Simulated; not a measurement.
# Fe10B4P2, PBE: a self-consistent calculation at fixed positions

Program: an electronic-structure code (development build), plane waves with its own PAW datasets. The cell is a crystal's, with a point defect. It was generated, and needn't be a real material.

## Input

Lengths are in Å, energies in eV and positions fractional. Keys for the starting density, mixing and convergence are left out.

```yaml
crystal:
  lattice:
    - [-0.008596, 5.359578, -0.001012]
    - [5.380815, -0.008596, 0.002716]
    - [2.68355, 2.676444, -5.090645]
  atoms:
    - { symbol: Fe, position: [0.857296, 0.374472, 0.009338], spin: 4.0 }
    - { symbol: B, position: [0.368358, 0.126364, 0.996032], spin: 0.0 }
    - { symbol: B, position: [0.13307, 0.627678, 0.007561], spin: 0.0 }
    - { symbol: B, position: [0.613765, 0.862828, 0.004059], spin: 0.0 }
    - { symbol: P, position: [0.251042, 0.253759, 0.497757], spin: 0.0 }
    - { symbol: P, position: [0.7422, 0.749685, 0.501244], spin: 0.0 }
    - { symbol: Fe, position: [0.008963, 0.000349, 0.00589], spin: -4.0 }
    - { symbol: Fe, position: [0.489747, 0.499787, 0.999362], spin: 4.0 }
    - { symbol: Fe, position: [0.8028, 0.291505, 0.726789], spin: -4.0 }
    - { symbol: Fe, position: [0.308575, 0.466804, 0.725432], spin: 4.0 }
    - { symbol: Fe, position: [0.466838, 0.973038, 0.718733], spin: -4.0 }
    - { symbol: B, position: [0.97433, 0.811427, 0.709525], spin: 0.0 }
    - { symbol: Fe, position: [0.712719, 0.530767, 0.273499], spin: 4.0 }
    - { symbol: Fe, position: [0.186389, 0.684603, 0.278202], spin: -4.0 }
    - { symbol: Fe, position: [0.034824, 0.19433, 0.271187], spin: 4.0 }
    - { symbol: Fe, position: [0.522371, 0.021848, 0.279093], spin: -4.0 }
kpoints:
  mp_grid: { grid: [4, 4, 4], shift: [0.5, 0.0, 0.5] }
magnetization:
  spin_polarized: true
scf:
  occupations: { method: fermi_dirac }
hamiltonian:
  pseudopotentials: { kind: paw }
  xc: pbe
total_charge: 2
basis:
  ecutwfc: 420
```

## Result

- Free energy: -46977.3461 eV per cell, -2936.0841 eV per atom (its zero depends on the PAW datasets)
- Energy extrapolated to zero smearing: -46977.1149 eV per cell
- Valence electrons: 180
- k-points at the start of the run: 32
- Spin: collinear
- Total spin moment of the cell: about -12.8 μB

Electrons near each atom are the smooth valence density's integral over a sphere (radii in Å: Fe 1.40, B 1.15, P 1.39). The spheres may overlap, only waves up to 11 Å⁻¹ are summed, and the values aren't ionic charges. The spin moments are the program's own, from other spheres that don't overlap.

| Atom | Electrons | Spin moment, μB |
|---|---|---|
| Fe 1 | 17.72 | -0.49 |
| B 2 | 3.35 | 0.07 |
| B 3 | 3.40 | 0.07 |
| B 4 | 3.15 | 0.07 |
| P 5 | 5.32 | 0.05 |
| P 6 | 5.35 | 0.05 |
| Fe 7 | 16.76 | -0.98 |
| Fe 8 | 16.86 | -1.19 |
| Fe 9 | 16.37 | -1.53 |
| Fe 10 | 16.42 | -1.35 |
| Fe 11 | 16.37 | -1.53 |
| B 12 | 2.46 | -0.01 |
| Fe 13 | 16.57 | -1.49 |
| Fe 14 | 16.45 | -1.35 |
| Fe 15 | 16.52 | -1.33 |
| Fe 16 | 16.46 | -1.50 |

Long-wave Fourier components of the smooth valence density, as its integral over the cell times exp(-iG·r), in electrons:

| h k l | d, Å | Re | Im |
|---|---|---|---|
| 0 0 1 | 5.091 | 25.7 | -13.2 |
| 0 1 0 | 4.759 | -11.8 | -19.7 |
| 0 1 1 | 4.755 | 3.11 | -9.30 |
| 1 0 1 | 4.744 | 12.1 | -6.73 |
| 1 0 0 | 4.742 | -3.13 | 4.60 |
| 1 -1 0 | 3.803 | -14.9 | 7.97 |
| 1 1 1 | 3.791 | 13.7 | -8.25 |
| 1 -1 1 | 3.049 | 2.55 | -5.89 |
| 1 -1 -1 | 3.046 | 21.4 | 1.43 |
| 1 1 0 | 3.042 | 17.8 | -19.8 |
| 1 1 2 | 3.040 | 19.4 | -1.77 |
| 0 1 -1 | 2.872 | -17.3 | -4.34 |
| 0 1 2 | 2.869 | -7.87 | 2.84 |
| 1 0 2 | 2.868 | 14.1 | 9.79 |

This state isn't known to be the ground state.
